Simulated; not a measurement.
# V2F6K2, r2SCAN +U: a self-consistent calculation at fixed positions

Program: an electronic-structure code (development build), plane waves with its own PAW datasets. The cell matches entry 4344527 of the Crystallography Open Database, at 0.991 times its volume per atom.

## Input

Lengths are in Å, energies in eV and positions fractional. Keys for the starting density, mixing and convergence are left out.

```yaml
crystal:
  lattice:
    - [4.11827506, 0.0, 0.0]
    - [0.0, 8.23655012, 0.0]
    - [0.0, 0.0, 4.11827506]
  atoms:
    - { symbol: V, position: [0.5, 0.25, 0.5], spin: 2.0 }
    - { symbol: V, position: [0.5, 0.75, 0.5], spin: -2.0 }
    - { symbol: F, position: [0.5, 0.25, 0.0], spin: 0.0 }
    - { symbol: F, position: [0.5, 0.75, 0.0], spin: 0.0 }
    - { symbol: F, position: [0.0, 0.25, 0.5], spin: 0.0 }
    - { symbol: F, position: [0.0, 0.75, 0.5], spin: 0.0 }
    - { symbol: F, position: [0.5, 0.0, 0.5], spin: 0.0 }
    - { symbol: F, position: [0.5, 0.5, 0.5], spin: 0.0 }
    - { symbol: K, position: [0.0, 0.0, 0.0], spin: 0.0 }
    - { symbol: K, position: [0.0, 0.5, 0.0], spin: 0.0 }
kpoints:
  mp_grid: { grid: [5, 3, 5], shift: [0.5, 0.5, 0.5] }
magnetization:
  spin_polarized: true
scf:
  occupations: { method: methfessel_paxton, width: 0.1378 }
hamiltonian:
  pseudopotentials: { kind: paw }
  xc: r2scan
  hubbard:
    projectors: all-electron-ortho-atomic
    sites: [{ species: V, l: d, u: 5.43, j: 0.67 }]
basis:
  ecutwfc: 500
```

## Result

- Free energy: -13789.5426 eV per cell, -1378.9543 eV per atom (its zero depends on the PAW datasets)
- Energy extrapolated to zero smearing: -13789.5426 eV per cell
- Valence electrons: 86
- k-points at the start of the run: 12
- Spin: collinear
- Total spin moment of the cell: about 0.0 μB

Electrons near each atom are the smooth valence density's integral over a sphere (radii in Å: V 1.40, F 0.96, K 1.40). The spheres may overlap, only waves up to 11 Å⁻¹ are summed, and the values aren't ionic charges. The spin moments are the program's own, from other spheres that don't overlap.

| Atom | Electrons | Spin moment, μB |
|---|---|---|
| V 1 | 12.32 | 2.27 |
| V 2 | 12.32 | -2.27 |
| F 3 | 6.79 | 0.03 |
| F 4 | 6.79 | -0.03 |
| F 5 | 6.79 | 0.03 |
| F 6 | 6.79 | -0.03 |
| F 7 | 6.79 | 0.00 |
| F 8 | 6.79 | 0.00 |
| K 9 | 7.82 | 0.00 |
| K 10 | 7.82 | 0.00 |

Long-wave Fourier components of the smooth valence density, as its integral over the cell times exp(-iG·r), in electrons:

| h k l | d, Å | Re | Im |
|---|---|---|---|
| 0 0 1 | 4.118 | -19.7 | 0.00 |
| 0 2 0 | 4.118 | -19.7 | 0.00 |
| 1 0 0 | 4.118 | -19.7 | 0.00 |
| 0 2 1 | 2.912 | 15.3 | 0.00 |
| 0 2 -1 | 2.912 | 15.3 | 0.00 |
| 1 0 1 | 2.912 | 15.3 | 0.00 |
| 1 0 -1 | 2.912 | 15.3 | 0.00 |
| 1 2 0 | 2.912 | 15.3 | 0.00 |
| 1 -2 0 | 2.912 | 15.3 | 0.00 |
| 1 2 1 | 2.378 | 22.2 | 0.00 |
| 1 2 -1 | 2.378 | 22.2 | 0.00 |
| 1 -2 1 | 2.378 | 22.2 | 0.00 |
| 1 -2 -1 | 2.378 | 22.2 | 0.00 |
| 0 0 2 | 2.059 | 43.2 | 0.00 |

This state isn't known to be the ground state.
